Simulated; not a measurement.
# BrPd3, HSE06: a self-consistent calculation at fixed positions

Program: an electronic-structure code (development build), plane waves with its own PAW datasets. The cell is a known structure type with other elements put in, at an estimated volume. It was generated, and needn't be a real material.

## Input

Lengths are in Å, energies in eV and positions fractional. Keys for the starting density, mixing and convergence are left out.

```yaml
crystal:
  lattice:
    - [4.195231, 0.0, 0.0]
    - [0.0, 4.195231, 0.0]
    - [0.0, 0.0, 4.195231]
  atoms:
    - { symbol: Br, position: [0.0, 0.0, 0.0] }
    - { symbol: Pd, position: [0.0, 0.5, 0.5] }
    - { symbol: Pd, position: [0.5, 0.0, 0.5] }
    - { symbol: Pd, position: [0.5, 0.5, 0.0] }
kpoints:
  mp_grid: { grid: [3, 3, 3], shift: [0, 0, 0] }
magnetization:
  spin_polarized: false
scf:
  occupations: { method: fermi_dirac }
hamiltonian:
  pseudopotentials: { kind: paw }
  xc: hse06
basis:
  ecutwfc: 420
```

## Result

The hybrid ran on the mesh above. Its free energy and density were then corrected to a 4×4×4 mesh, by adding the change that a PBE run showed between the two meshes.

- Free energy: -23709.3418 eV per cell, -5927.3354 eV per atom (its zero depends on the PAW datasets)
- Valence electrons: 61
- k-points at the start of the run: 4
- Spin: not polarised

Electrons near each atom are the smooth valence density's integral over a sphere (radii in Å: Br 1.40, Pd 1.40). The spheres may overlap, only waves up to 11 Å⁻¹ are summed, and the values aren't ionic charges.

| Atom | Electrons |
|---|---|
| Br 1 | 6.00 |
| Pd 2 | 17.11 |
| Pd 3 | 17.11 |
| Pd 4 | 17.11 |

Long-wave Fourier components of the smooth valence density, as its integral over the cell times exp(-iG·r), in electrons:

| h k l | d, Å | Re | Im |
|---|---|---|---|
| 0 0 1 | 4.195 | -9.96 | 0.00 |
| 0 1 0 | 4.195 | -9.96 | 0.00 |
| 1 0 0 | 4.195 | -9.96 | 0.00 |
| 0 1 1 | 2.966 | -8.87 | 0.00 |
| 0 1 -1 | 2.966 | -8.87 | 0.00 |
| 1 0 1 | 2.966 | -8.87 | 0.00 |
| 1 0 -1 | 2.966 | -8.87 | 0.00 |
| 1 1 0 | 2.966 | -8.87 | 0.00 |
| 1 -1 0 | 2.966 | -8.87 | 0.00 |
| 1 1 1 | 2.422 | 30.4 | 0.00 |
| 1 1 -1 | 2.422 | 30.4 | 0.00 |
| 1 -1 1 | 2.422 | 30.4 | 0.00 |
| 1 -1 -1 | 2.422 | 30.4 | 0.00 |
| 0 0 2 | 2.098 | 25.1 | 0.00 |

This state isn't known to be the ground state.
